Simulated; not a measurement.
# NdBi2O4Br, PBEsol: a self-consistent calculation at fixed positions

Program: an electronic-structure code (development build), plane waves with its own PAW datasets. The cell is a known structure type with other elements put in, then strained and with its atoms displaced. It was generated, and needn't be a real material.

## Input

Lengths are in Å, energies in eV and positions fractional. Keys for the starting density, mixing and convergence are left out.

```yaml
crystal:
  lattice:
    - [3.814526, -0.007323, -0.0086]
    - [-0.007323, 3.863325, -0.006419]
    - [-0.01978, -0.014764, 8.8084]
  atoms:
    - { symbol: Nd, position: [0.980453, 0.009043, 0.989491] }
    - { symbol: Bi, position: [0.496993, 0.498559, 0.70007] }
    - { symbol: Bi, position: [0.505169, 0.456805, 0.278399] }
    - { symbol: O, position: [0.513867, 0.997959, 0.824272] }
    - { symbol: O, position: [0.981463, 0.460007, 0.836008] }
    - { symbol: O, position: [0.529163, 0.005588, 0.180667] }
    - { symbol: O, position: [0.999328, 0.520728, 0.165455] }
    - { symbol: Br, position: [0.985348, 0.99575, 0.497894] }
kpoints:
  mp_grid: { grid: [5, 5, 2], shift: [0.0, 0.5, 0.0] }
magnetization:
  spin_polarized: false
scf:
  occupations: { method: fermi_dirac }
  lower_state_search: "off"
hamiltonian:
  pseudopotentials: { kind: paw }
  xc: pbesol
total_charge: -1
basis:
  ecutwfc: 420
```

## Result

- Free energy: -36689.3515 eV per cell, -4586.1689 eV per atom (its zero depends on the PAW datasets)
- Energy extrapolated to zero smearing: -36689.0270 eV per cell
- Valence electrons: 76
- k-points at the start of the run: 26
- Spin: not polarised

Electrons near each atom are the smooth valence density's integral over a sphere (radii in Å: Nd 1.40, Bi 1.40, O 0.95, Br 1.40). The spheres may overlap, only waves up to 11 Å⁻¹ are summed, and the values aren't ionic charges.

| Atom | Electrons |
|---|---|
| Nd 1 | 11.77 |
| Bi 2 | 12.90 |
| Bi 3 | 13.20 |
| O 4 | 5.72 |
| O 5 | 5.72 |
| O 6 | 5.79 |
| O 7 | 5.73 |
| Br 8 | 6.19 |

Long-wave Fourier components of the smooth valence density, as its integral over the cell times exp(-iG·r), in electrons:

| h k l | d, Å | Re | Im |
|---|---|---|---|
| 0 0 1 | 8.808 | 10.6 | 0.17 |
| 0 0 2 | 4.404 | -16.2 | -0.89 |
| 0 1 0 | 3.863 | -6.33 | -3.78 |
| 1 0 0 | 3.814 | -6.84 | 3.51 |
| 0 1 -1 | 3.542 | 8.96 | -0.96 |
| 0 1 1 | 3.534 | 7.21 | 0.08 |
| 1 0 -1 | 3.506 | 9.09 | 0.76 |
| 1 0 1 | 3.495 | 9.79 | 2.24 |
| 0 0 3 | 2.936 | -3.90 | 3.78 |
| 0 1 -2 | 2.909 | 18.6 | -1.04 |
| 0 1 2 | 2.899 | 22.5 | 4.90 |
| 1 0 -2 | 2.890 | 23.6 | -2.52 |
| 1 0 2 | 2.877 | 22.6 | 2.33 |
| 1 -1 0 | 2.720 | 5.18 | 0.24 |

This state isn't known to be the ground state.
